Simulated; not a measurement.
# Rb7Na8S8, r2SCAN: a self-consistent calculation at fixed positions

Program: an electronic-structure code (development build), plane waves with its own PAW datasets. The cell is a crystal's, with a point defect. It was generated, and needn't be a real material.

## Input

Lengths are in Å, energies in eV and positions fractional. Keys for the starting density, mixing and convergence are left out.

```yaml
crystal:
  lattice:
    - [9.126067, 0.000934, -0.000321]
    - [0.000934, 9.125489, -0.000855]
    - [-0.000259, -0.000688, 7.343001]
  atoms:
    - { symbol: Rb, position: [0.018526, 0.257598, 0.660761] }
    - { symbol: Rb, position: [0.004367, 0.742086, 0.65757] }
    - { symbol: Rb, position: [0.501303, 0.263643, 0.652806] }
    - { symbol: Rb, position: [0.509455, 0.759504, 0.642693] }
    - { symbol: Rb, position: [0.256567, 0.504341, 0.346753] }
    - { symbol: Rb, position: [0.760391, 0.001416, 0.360185] }
    - { symbol: Rb, position: [0.750379, 0.50616, 0.351607] }
    - { symbol: Na, position: [0.011639, 0.992189, 0.98429] }
    - { symbol: Na, position: [0.008821, 0.495348, 0.019232] }
    - { symbol: Na, position: [0.520416, 0.016686, 0.004783] }
    - { symbol: Na, position: [0.501318, 0.50488, 0.004245] }
    - { symbol: Na, position: [0.248673, 0.241918, 0.001267] }
    - { symbol: Na, position: [0.253118, 0.748315, 0.981304] }
    - { symbol: Na, position: [0.753022, 0.245521, 0.01163] }
    - { symbol: Na, position: [0.749578, 0.729311, 0.014518] }
    - { symbol: S, position: [0.003452, 0.272422, 0.201523] }
    - { symbol: S, position: [0.00833, 0.752221, 0.184674] }
    - { symbol: S, position: [0.49273, 0.258799, 0.223453] }
    - { symbol: S, position: [0.500774, 0.745972, 0.206721] }
    - { symbol: S, position: [0.258146, 0.99749, 0.811296] }
    - { symbol: S, position: [0.258034, 0.508445, 0.805739] }
    - { symbol: S, position: [0.744133, 0.991446, 0.799642] }
    - { symbol: S, position: [0.751226, 0.506096, 0.78927] }
kpoints:
  mp_grid: { grid: [2, 2, 3], shift: [0.5, 0.5, 0.0] }
magnetization:
  spin_polarized: false
scf:
  occupations: { method: fermi_dirac }
  lower_state_search: "off"
hamiltonian:
  pseudopotentials: { kind: paw }
  xc: r2scan
total_charge: -2
basis:
  ecutwfc: 500
```

## Result

- Free energy: -42116.7586 eV per cell, -1831.1634 eV per atom (its zero depends on the PAW datasets)
- Energy extrapolated to zero smearing: -42116.6983 eV per cell
- Valence electrons: 185
- k-points at the start of the run: 6
- Spin: not polarised

Electrons near each atom are the smooth valence density's integral over a sphere (radii in Å: Rb 1.40, Na 1.40, S 1.32). The spheres may overlap, only waves up to 11 Å⁻¹ are summed, and the values aren't ionic charges.

| Atom | Electrons |
|---|---|
| Rb 1 | 7.50 |
| Rb 2 | 7.50 |
| Rb 3 | 7.51 |
| Rb 4 | 7.51 |
| Rb 5 | 7.51 |
| Rb 6 | 7.50 |
| Rb 7 | 7.52 |
| Na 8 | 8.43 |
| Na 9 | 8.53 |
| Na 10 | 8.43 |
| Na 11 | 8.46 |
| Na 12 | 8.43 |
| Na 13 | 8.50 |
| Na 14 | 8.39 |
| Na 15 | 8.46 |
| S 16 | 5.38 |
| S 17 | 5.38 |
| S 18 | 5.36 |
| S 19 | 5.37 |
| S 20 | 5.38 |
| S 21 | 5.40 |
| S 22 | 5.37 |
| S 23 | 5.37 |

Long-wave Fourier components of the smooth valence density, as its integral over the cell times exp(-iG·r), in electrons:

| h k l | d, Å | Re | Im |
|---|---|---|---|
| 1 0 0 | 9.126 | -0.52 | 6.76 |
| 0 1 0 | 9.126 | -10.7 | 0.97 |
| 0 0 1 | 7.343 | 48.7 | 5.35 |
| 1 1 0 | 6.454 | -1.22 | 7.26 |
| 1 -1 0 | 6.452 | 0.91 | 6.49 |
| 0 1 -1 | 5.721 | 5.10 | -7.79 |
| 1 0 -1 | 5.721 | -5.23 | -5.73 |
| 1 0 1 | 5.721 | 8.84 | -4.87 |
| 0 1 1 | 5.720 | 2.47 | 7.93 |
| 1 1 -1 | 4.848 | -4.26 | -4.73 |
| 1 -1 1 | 4.847 | 4.43 | -4.14 |
| 1 1 1 | 4.847 | 5.21 | -2.33 |
| 1 -1 -1 | 4.847 | -6.14 | -5.03 |
| 2 0 0 | 4.563 | 5.58 | -4.48 |

This state isn't known to be the ground state.
